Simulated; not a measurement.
# Ca4O6Cu2, r2SCAN +U: a self-consistent calculation at fixed positions

Program: an electronic-structure code (development build), plane waves with its own PAW datasets. The cell matches entry 1525978 of the Crystallography Open Database, at 1.021 times its volume per atom.

## Input

Lengths are in Å, energies in eV and positions fractional. Keys for the starting density, mixing and convergence are left out.

```yaml
crystal:
  lattice:
    - [0.0, 3.7887467, 0.0]
    - [6.15683924, -1.89437335, 1.6371252]
    - [-12.31367849, 0.0, 3.2742504]
  atoms:
    - { symbol: Ca, position: [0.0805, 0.161, 0.4195] }
    - { symbol: Ca, position: [0.5805, 0.161, 0.9195] }
    - { symbol: Ca, position: [0.4195, 0.839, 0.0805] }
    - { symbol: Ca, position: [0.9195, 0.839, 0.5805] }
    - { symbol: O, position: [0.0, 0.0, 0.0] }
    - { symbol: O, position: [0.5, 0.0, 0.5] }
    - { symbol: Cu, position: [0.0, 0.0, 0.5] }
    - { symbol: Cu, position: [0.5, 0.0, 0.0] }
    - { symbol: O, position: [0.1695, 0.339, 0.3305] }
    - { symbol: O, position: [0.6695, 0.339, 0.8305] }
    - { symbol: O, position: [0.3305, 0.661, 0.1695] }
    - { symbol: O, position: [0.8305, 0.661, 0.6695] }
kpoints:
  mp_grid: { grid: [6, 6, 3], shift: [0.0, 0.0, 0.5] }
magnetization:
  spin_polarized: true
scf:
  occupations: { method: fermi_dirac }
hamiltonian:
  pseudopotentials: { kind: paw }
  xc: r2scan
  hubbard:
    projectors: all-electron-ortho-atomic
    sites: [{ species: Cu, l: d, u_eff: 1.11 }]
basis:
  ecutwfc: 500
```

## Result

- Free energy: -23955.7793 eV per cell, -1996.3149 eV per atom (its zero depends on the PAW datasets)
- Energy extrapolated to zero smearing: -23955.7044 eV per cell
- Valence electrons: 114
- k-points at the start of the run: 34
- Spin: collinear
- Total spin moment of the cell: about 2.0 μB

Electrons near each atom are the smooth valence density's integral over a sphere (radii in Å: Ca 1.40, O 0.95, Cu 1.40). The spheres may overlap, only waves up to 11 Å⁻¹ are summed, and the values aren't ionic charges. The spin moments are the program's own, from other spheres that don't overlap.

| Atom | Electrons | Spin moment, μB |
|---|---|---|
| Ca 1 | 9.09 | 0.00 |
| Ca 2 | 9.09 | 0.00 |
| Ca 3 | 9.09 | 0.00 |
| Ca 4 | 9.09 | 0.00 |
| O 5 | 5.55 | 0.52 |
| O 6 | 5.55 | 0.52 |
| Cu 7 | 19.71 | 0.06 |
| Cu 8 | 19.71 | 0.06 |
| O 9 | 5.61 | 0.22 |
| O 10 | 5.61 | 0.22 |
| O 11 | 5.61 | 0.22 |
| O 12 | 5.61 | 0.22 |

Long-wave Fourier components of the smooth valence density, as its integral over the cell times exp(-iG·r), in electrons:

| h k l | d, Å | Re | Im |
|---|---|---|---|
| 0 1 -2 | 6.157 | 21.8 | 0.00 |
| 1 0 -1 | 3.621 | -24.2 | 0.00 |
| 1 -1 1 | 3.621 | -24.2 | 0.00 |
| 0 0 2 | 3.164 | 41.6 | 0.00 |
| 0 1 0 | 3.164 | 41.6 | 0.00 |
| 0 2 -4 | 3.078 | 12.7 | 0.00 |
| 1 1 -3 | 2.784 | -15.9 | 0.00 |
| 1 -2 3 | 2.784 | -15.9 | 0.00 |
| 0 1 -4 | 2.560 | 31.3 | 0.00 |
| 0 2 -2 | 2.560 | 31.3 | 0.00 |
| 1 0 1 | 2.477 | -53.6 | 0.00 |
| 1 -1 -1 | 2.477 | -53.6 | 0.00 |
| 1 0 -3 | 2.298 | -4.43 | 0.00 |
| 1 -1 3 | 2.298 | -4.43 | 0.00 |

This state isn't known to be the ground state.
